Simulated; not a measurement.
# CN2H4, BLYP: a self-consistent calculation at fixed positions

Program: an electronic-structure code (development build), plane waves with its own PAW datasets. The system is an isolated atom, molecule or cluster in a periodic box.

## Input

Lengths are in Å, energies in eV and positions fractional. Keys for the starting density, mixing and convergence are left out.

```yaml
crystal:
  lattice:
    - [13.175406, 0.0, 0.0]
    - [0.0, 11.75744, 0.0]
    - [0.0, 0.0, 11.952022]
  atoms:
    - { symbol: C, position: [0.441273314, 0.45362347, 0.482572921] }
    - { symbol: "N", position: [0.532495927, 0.467828024, 0.444209635] }
    - { symbol: "N", position: [0.614417256, 0.494616737, 0.507415238] }
    - { symbol: H, position: [0.385582744, 0.432084621, 0.42505019] }
    - { symbol: H, position: [0.432527965, 0.48400776, 0.552782252] }
    - { symbol: H, position: [0.607441671, 0.567915379, 0.527010829] }
    - { symbol: H, position: [0.612811748, 0.434614171, 0.57494981] }
kpoints:
  mp_grid: { grid: [1, 1, 1], shift: [0.0, 0.0, 0.0] }
magnetization:
  spin_polarized: false
scf:
  occupations: { method: fermi_dirac }
  lower_state_search: "off"
hamiltonian:
  pseudopotentials: { kind: paw }
  xc: blyp
basis:
  ecutwfc: 420
```

## Result

- Free energy: -1083.2802 eV per cell, -154.7543 eV per atom (its zero depends on the PAW datasets)
- Energy extrapolated to zero smearing: -1083.2802 eV per cell
- Valence electrons: 18
- k-points at the start of the run: 1
- Spin: not polarised

Electrons near each atom are the smooth valence density's integral over a sphere (radii in Å: C 1.06, N 1.02, H 0.66). The spheres may overlap, only waves up to 11 Å⁻¹ are summed, and the values aren't ionic charges.

| Atom | Electrons |
|---|---|
| C 1 | 4.95 |
| N 2 | 5.52 |
| N 3 | 5.69 |
| H 4 | 0.94 |
| H 5 | 1.13 |
| H 6 | 1.22 |
| H 7 | 0.87 |

Long-wave Fourier components of the smooth valence density, as its integral over the cell times exp(-iG·r), in electrons:

| h k l | d, Å | Re | Im |
|---|---|---|---|
| 1 0 0 | 13.175 | -15.2 | 3.13 |
| 0 0 1 | 11.952 | -16.8 | -1.59 |
| 0 1 0 | 11.757 | -17.0 | -2.77 |
| 1 0 1 | 8.852 | 13.8 | -1.41 |
| 1 0 -1 | 8.852 | 14.5 | -4.56 |
| 1 1 0 | 8.772 | 14.0 | -0.59 |
| 1 -1 0 | 8.772 | 14.6 | -5.51 |
| 0 1 1 | 8.382 | 15.4 | 4.02 |
| 0 1 -1 | 8.382 | 16.4 | 1.05 |
| 1 1 1 | 7.072 | -12.2 | -0.70 |
| 1 1 -1 | 7.072 | -13.8 | 2.03 |
| 1 -1 1 | 7.072 | -13.8 | 3.60 |
| 1 -1 -1 | 7.072 | -13.5 | 6.76 |
| 2 0 0 | 6.588 | 8.47 | -4.20 |

This state isn't known to be the ground state.
